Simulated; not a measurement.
# OHCl, a composed functional: a self-consistent calculation at fixed positions

Program: an electronic-structure code (development build), plane waves with its own PAW datasets. The system is an isolated atom, molecule or cluster in a periodic box.

## Input

Lengths are in Å, energies in eV and positions fractional. Keys for the starting density, mixing and convergence are left out.

```yaml
crystal:
  lattice:
    - [11.270821, 0.0, 0.0]
    - [0.0, 12.036468, 0.0]
    - [0.0, 0.0, 10.937354]
  atoms:
    - { symbol: O, position: [0.468603725, 0.565094828, 0.49224947] }
    - { symbol: H, position: [0.543717164, 0.572741613, 0.470194362] }
    - { symbol: Cl, position: [0.456282836, 0.427258387, 0.529805638] }
kpoints:
  mp_grid: { grid: [1, 1, 1], shift: [0, 0, 0] }
magnetization:
  spin_polarized: false
scf:
  occupations: { method: fermi_dirac }
hamiltonian:
  pseudopotentials: { kind: paw }
  xc:
    exchange: hjs_pbesol
    correlation: pbesol
    exx: { coeff: 0.197, omega: 0.289 }
basis:
  ecutwfc: 420
```

## Result

- Free energy: -1641.5107 eV per cell, -547.1702 eV per atom (its zero depends on the PAW datasets)
- Valence electrons: 14
- k-points at the start of the run: 1
- Spin: not polarised

Electrons near each atom are the smooth valence density's integral over a sphere (radii in Å: O 0.95, H 0.66, Cl 1.28). The spheres may overlap, only waves up to 11 Å⁻¹ are summed, and the values aren't ionic charges.

| Atom | Electrons |
|---|---|
| O 1 | 5.88 |
| H 2 | 1.29 |
| Cl 3 | 6.32 |

Long-wave Fourier components of the smooth valence density, as its integral over the cell times exp(-iG·r), in electrons:

| h k l | d, Å | Re | Im |
|---|---|---|---|
| 0 1 0 | 12.037 | -12.3 | -0.21 |
| 1 0 0 | 11.271 | -13.1 | -2.83 |
| 0 0 1 | 10.937 | -13.3 | 0.81 |
| 1 1 0 | 8.227 | 11.1 | 2.54 |
| 1 -1 0 | 8.227 | 11.8 | 2.41 |
| 0 1 1 | 8.095 | 12.3 | -0.61 |
| 0 1 -1 | 8.095 | 11.0 | 0.77 |
| 1 0 1 | 7.849 | 12.6 | 1.95 |
| 1 0 -1 | 7.849 | 12.1 | 3.39 |
| 1 1 1 | 6.575 | -11.4 | -1.82 |
| 1 1 -1 | 6.575 | -9.72 | -2.77 |
| 1 -1 1 | 6.575 | -10.8 | -1.63 |
| 1 -1 -1 | 6.575 | -11.5 | -3.13 |
| 0 2 0 | 6.018 | 7.88 | -0.03 |

This state isn't known to be the ground state.
